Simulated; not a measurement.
# Pt2Ba2, a composed functional: a self-consistent calculation at fixed positions

Program: an electronic-structure code (development build), plane waves with its own PAW datasets. The cell matches entry 4113101 of the Crystallography Open Database, at 1.004 times its volume per atom.

## Input

Lengths are in Å, energies in eV and positions fractional. Keys for the starting density, mixing and convergence are left out.

```yaml
crystal:
  lattice:
    - [2.531647, 4.38494, 0.0]
    - [-2.531647, 4.38494, 0.0]
    - [0.0, 0.0, 5.426745]
  atoms:
    - { symbol: Pt, position: [0.0, 0.0, 0.0] }
    - { symbol: Pt, position: [0.0, 0.0, 0.5] }
    - { symbol: Ba, position: [0.3333, 0.3334, 0.25] }
    - { symbol: Ba, position: [0.6666, 0.6667, 0.75] }
kpoints:
  mp_grid: { grid: [3, 3, 2], shift: [0, 0, 0] }
magnetization:
  spin_polarized: false
scf:
  occupations: { method: fermi_dirac, width: 0.018 }
hamiltonian:
  pseudopotentials: { kind: paw }
  xc:
    exchange: pbe
    correlation: pbe
    exx: { coeff: 0.391, omega: 0.2 }
basis:
  ecutwfc: 420
```

## Result

The hybrid ran on the mesh above. Its free energy and density were then corrected to a 4×4×4 mesh, by adding the change that a PBE run showed between the two meshes.

- Free energy: -36970.5185 eV per cell, -9242.6296 eV per atom (its zero depends on the PAW datasets)
- Valence electrons: 56
- k-points at the start of the run: 8
- Spin: not polarised

Electrons near each atom are the smooth valence density's integral over a sphere (radii in Å: Pt 1.40, Ba 1.40). The spheres may overlap, only waves up to 11 Å⁻¹ are summed, and the values aren't ionic charges.

| Atom | Electrons |
|---|---|
| Pt 1 | 17.08 |
| Pt 2 | 17.08 |
| Ba 3 | 7.38 |
| Ba 4 | 7.38 |

Long-wave Fourier components of the smooth valence density, as its integral over the cell times exp(-iG·r), in electrons:

| h k l | d, Å | Re | Im |
|---|---|---|---|
| 0 1 0 | 4.385 | 22.9 | 0.00 |
| 1 0 0 | 4.385 | 22.9 | 0.00 |
| 1 1 0 | 4.385 | 22.8 | 0.00 |
| 0 1 1 | 3.411 | -7.30 | 0.00 |
| 0 1 -1 | 3.411 | 7.30 | 0.00 |
| 1 0 1 | 3.411 | -7.30 | 0.00 |
| 1 0 -1 | 3.411 | 7.30 | 0.00 |
| 1 1 1 | 3.411 | 7.32 | 0.00 |
| 1 1 -1 | 3.411 | -7.32 | 0.00 |
| 0 0 2 | 2.713 | 13.9 | 0.00 |
| 1 -1 0 | 2.532 | 22.7 | 0.00 |
| 1 2 0 | 2.532 | 22.7 | 0.00 |
| 2 1 0 | 2.532 | 22.7 | 0.00 |
| 0 1 2 | 2.307 | 17.9 | 0.00 |

This state isn't known to be the ground state.
